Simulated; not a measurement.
# Y2Ta2Ba4O12, a composed functional: a self-consistent calculation at fixed positions

Program: an electronic-structure code (development build), plane waves with its own PAW datasets. The cell is strained, with displaced atoms. It was generated, and needn't be a real material.

## Input

Lengths are in Å, energies in eV and positions fractional. Keys for the starting density, mixing and convergence are left out.

```yaml
crystal:
  lattice:
    - [-4.273893, 0.0495, 4.314182]
    - [4.220659, -0.079011, 4.260947]
    - [-0.128512, 8.646169, -0.029511]
  atoms:
    - { symbol: "Y", position: [0.018216, 0.963489, 0.000954] }
    - { symbol: "Y", position: [0.505498, 0.480818, 0.524101] }
    - { symbol: Ta, position: [0.968307, 0.002524, 0.501585] }
    - { symbol: Ta, position: [0.560337, 0.505917, 0.003367] }
    - { symbol: Ba, position: [0.994545, 0.504048, 0.239406] }
    - { symbol: Ba, position: [0.49722, 0.008116, 0.746337] }
    - { symbol: Ba, position: [0.022308, 0.489277, 0.748427] }
    - { symbol: Ba, position: [0.469134, 0.005986, 0.237526] }
    - { symbol: O, position: [0.250195, 0.732593, 0.508331] }
    - { symbol: O, position: [0.790561, 0.247913, 0.992996] }
    - { symbol: O, position: [0.99778, 0.994921, 0.23853] }
    - { symbol: O, position: [0.493705, 0.515903, 0.771159] }
    - { symbol: O, position: [0.264035, 0.71904, 0.00148] }
    - { symbol: O, position: [0.795451, 0.265546, 0.513512] }
    - { symbol: O, position: [0.026328, 0.988123, 0.737425] }
    - { symbol: O, position: [0.47415, 0.501104, 0.249923] }
    - { symbol: O, position: [0.247906, 0.243788, 0.004019] }
    - { symbol: O, position: [0.782231, 0.730723, 0.500458] }
    - { symbol: O, position: [0.232598, 0.299177, 0.510998] }
    - { symbol: O, position: [0.760469, 0.735051, 0.996449] }
kpoints:
  mp_grid: { grid: [3, 3, 2], shift: [0.5, 0.0, 0.5] }
magnetization:
  spin_polarized: false
scf:
  occupations: { method: fermi_dirac }
  lower_state_search: "off"
hamiltonian:
  pseudopotentials: { kind: paw }
  xc: { exchange: slater, correlation: lyp }
basis:
  ecutwfc: 420
```

## Result

- Free energy: -56021.3849 eV per cell, -2801.0692 eV per atom (its zero depends on the PAW datasets)
- Energy extrapolated to zero smearing: -56021.3849 eV per cell
- Valence electrons: 160
- k-points at the start of the run: 9
- Spin: not polarised

Electrons near each atom are the smooth valence density's integral over a sphere (radii in Å: Y 1.40, Ta 1.40, Ba 1.40, O 0.95). The spheres may overlap, only waves up to 11 Å⁻¹ are summed, and the values aren't ionic charges.

| Atom | Electrons |
|---|---|
| Y 1 | 9.55 |
| Y 2 | 9.47 |
| Ta 3 | 11.37 |
| Ta 4 | 11.49 |
| Ba 5 | 7.33 |
| Ba 6 | 7.31 |
| Ba 7 | 7.36 |
| Ba 8 | 7.31 |
| O 9 | 5.55 |
| O 10 | 5.61 |
| O 11 | 5.61 |
| O 12 | 5.64 |
| O 13 | 5.63 |
| O 14 | 5.71 |
| O 15 | 5.59 |
| O 16 | 5.53 |
| O 17 | 5.55 |
| O 18 | 5.62 |
| O 19 | 5.62 |
| O 20 | 5.77 |

Long-wave Fourier components of the smooth valence density, as the integral over the cell of the density times exp(-iG·r), in electrons:

| h k l | d, Å | Re | Im |
|---|---|---|---|
| 0 0 1 | 8.643 | 1.86 | 2.66 |
| 1 0 0 | 6.072 | 5.42 | 0.03 |
| 0 1 0 | 5.996 | -5.20 | 1.49 |
| 1 0 1 | 5.007 | -5.10 | -0.39 |
| 0 1 -1 | 4.988 | -2.72 | 3.83 |
| 1 0 -1 | 4.930 | -5.03 | 1.47 |
| 0 1 1 | 4.867 | -1.34 | 1.67 |
| 0 0 2 | 4.322 | 30.9 | -6.98 |
| 1 1 0 | 4.287 | 29.5 | -1.62 |
| 1 -1 0 | 4.246 | 29.4 | -1.21 |
| 1 -1 1 | 3.857 | -0.58 | -5.69 |
| 1 1 -1 | 3.852 | -0.66 | -7.08 |
| 1 1 1 | 3.830 | 0.18 | -4.49 |
| 1 -1 -1 | 3.766 | 1.49 | -5.75 |

This state isn't known to be the ground state.
